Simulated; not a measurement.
# Sn3Cu4Ta3, r2SCAN: a self-consistent calculation at fixed positions

Program: an electronic-structure code (development build), plane waves with its own PAW datasets. The cell is a crystal's, with a point defect. It was generated, and needn't be a real material.

## Input

Lengths are in Å, energies in eV and positions fractional. Keys for the starting density, mixing and convergence are left out.

```yaml
crystal:
  lattice:
    - [0.01256, 0.011066, 4.185561]
    - [-0.004246, -6.540654, -0.01718]
    - [6.932791, 3.269299, -2.063506]
  atoms:
    - { symbol: Sn, position: [0.500325, 0.797814, 0.002898] }
    - { symbol: Sn, position: [0.552065, 0.186431, 0.044755] }
    - { symbol: Cu, position: [0.346461, 0.179185, 0.668518] }
    - { symbol: Cu, position: [0.713431, 0.874666, 0.354104] }
    - { symbol: Cu, position: [0.359507, 0.528832, 0.661148] }
    - { symbol: Cu, position: [0.686117, 0.507829, 0.33866] }
    - { symbol: Ta, position: [0.042413, 0.550353, 0.009997] }
    - { symbol: Ta, position: [0.161695, 0.137499, 0.276528] }
    - { symbol: Ta, position: [0.811287, 0.896109, 0.736556] }
    - { symbol: Sn, position: [0.75095, 0.297195, 0.551651] }
kpoints:
  mp_grid: { grid: [5, 3, 3], shift: [0.0, 0.5, 0.0] }
magnetization:
  spin_polarized: false
scf:
  occupations: { method: cold, width: 0.2105 }
  lower_state_search: "off"
hamiltonian:
  pseudopotentials: { kind: paw }
  xc: r2scan
basis:
  ecutwfc: 500
```

## Result

- Free energy: -74464.9610 eV per cell, -7446.4961 eV per atom (its zero depends on the PAW datasets)
- Energy extrapolated to zero smearing: -74464.9570 eV per cell
- Valence electrons: 157
- k-points at the start of the run: 23
- Spin: not polarised

Electrons near each atom are the smooth valence density's integral over a sphere (radii in Å: Sn 1.40, Cu 1.40, Ta 1.40). The spheres may overlap, only waves up to 11 Å⁻¹ are summed, and the values aren't ionic charges.

| Atom | Electrons |
|---|---|
| Sn 1 | 12.86 |
| Sn 2 | 12.68 |
| Cu 3 | 18.71 |
| Cu 4 | 18.65 |
| Cu 5 | 18.89 |
| Cu 6 | 18.66 |
| Ta 7 | 10.91 |
| Ta 8 | 11.02 |
| Ta 9 | 10.78 |
| Sn 10 | 12.70 |

Long-wave Fourier components of the smooth valence density, as its integral over the cell times exp(-iG·r), in electrons:

| h k l | d, Å | Re | Im |
|---|---|---|---|
| 0 0 1 | 6.937 | -17.8 | 1.04 |
| 0 1 -1 | 5.919 | -1.91 | 17.0 |
| 0 1 0 | 5.913 | -5.00 | -8.56 |
| 1 0 0 | 4.014 | -33.1 | 16.4 |
| 1 0 -1 | 4.000 | -26.3 | -4.90 |
| 0 1 -2 | 3.778 | 20.3 | -5.09 |
| 0 1 1 | 3.774 | 16.0 | 7.78 |
| 1 -1 0 | 3.534 | 19.0 | 0.87 |
| 1 1 -1 | 3.517 | 16.5 | -2.62 |
| 0 0 2 | 3.468 | -8.55 | -8.68 |
| 0 2 -1 | 3.270 | -19.6 | -2.33 |
| 1 -1 1 | 3.156 | -30.9 | 2.13 |
| 1 1 0 | 3.142 | -15.4 | 7.54 |
| 1 -1 -1 | 3.142 | -17.7 | 3.33 |

This state isn't known to be the ground state.
